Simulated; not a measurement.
# N2SbTh2, PBE: a self-consistent calculation at fixed positions

Program: an electronic-structure code (development build), plane waves with its own PAW datasets. The cell matches entry 2106251 of the Crystallography Open Database, at 0.970 times its volume per atom.

## Input

Lengths are in Å, energies in eV and positions fractional. Keys for the starting density, mixing and convergence are left out.

```yaml
crystal:
  lattice:
    - [0.0, 4.008673, 0.0]
    - [4.008673, 0.0, 0.0]
    - [2.004337, 2.004337, -6.717423]
  atoms:
    - { symbol: "N", position: [0.25, 0.75, 0.5] }
    - { symbol: "N", position: [0.75, 0.25, 0.5] }
    - { symbol: Sb, position: [0.0, 0.0, 0.0] }
    - { symbol: Th, position: [0.344, 0.344, 0.312] }
    - { symbol: Th, position: [0.656, 0.656, 0.688] }
kpoints:
  mp_grid: { grid: [5, 5, 3], shift: [0.5, 0.5, 0.5] }
magnetization:
  spin_polarized: false
scf:
  occupations: { method: gaussian, width: 0.0487 }
  lower_state_search: "off"
hamiltonian:
  pseudopotentials: { kind: paw }
  xc: pbe
basis:
  ecutwfc: 420
```

## Result

- Free energy: -33726.9746 eV per cell, -6745.3949 eV per atom (its zero depends on the PAW datasets)
- Energy extrapolated to zero smearing: -33726.9698 eV per cell
- Valence electrons: 49
- k-points at the start of the run: 24
- Spin: not polarised

Electrons near each atom are the smooth valence density's integral over a sphere (radii in Å: N 1.02, Sb 1.40, Th 1.40). The spheres may overlap, only waves up to 11 Å⁻¹ are summed, and the values aren't ionic charges.

| Atom | Electrons |
|---|---|
| N 1 | 4.95 |
| N 2 | 4.95 |
| Sb 3 | 13.14 |
| Th 4 | 8.68 |
| Th 5 | 8.68 |

Long-wave Fourier components of the smooth valence density, as its integral over the cell times exp(-iG·r), in electrons:

| h k l | d, Å | Re | Im |
|---|---|---|---|
| 0 0 1 | 6.717 | -3.36 | 0.00 |
| 0 1 0 | 3.841 | 4.27 | 0.00 |
| 0 1 1 | 3.841 | 4.27 | 0.00 |
| 1 0 0 | 3.841 | 4.27 | 0.00 |
| 1 0 1 | 3.841 | 4.27 | 0.00 |
| 0 0 2 | 3.359 | 10.6 | 0.00 |
| 0 1 -1 | 2.987 | 16.4 | 0.00 |
| 1 0 -1 | 2.987 | 16.4 | 0.00 |
| 0 1 2 | 2.987 | 16.4 | 0.00 |
| 1 0 2 | 2.987 | 16.4 | 0.00 |
| 1 -1 0 | 2.835 | 8.61 | 0.00 |
| 1 1 1 | 2.835 | 8.61 | 0.00 |
| 1 1 0 | 2.612 | 11.8 | 0.00 |
| 1 -1 1 | 2.612 | 11.8 | 0.00 |

This state isn't known to be the ground state.
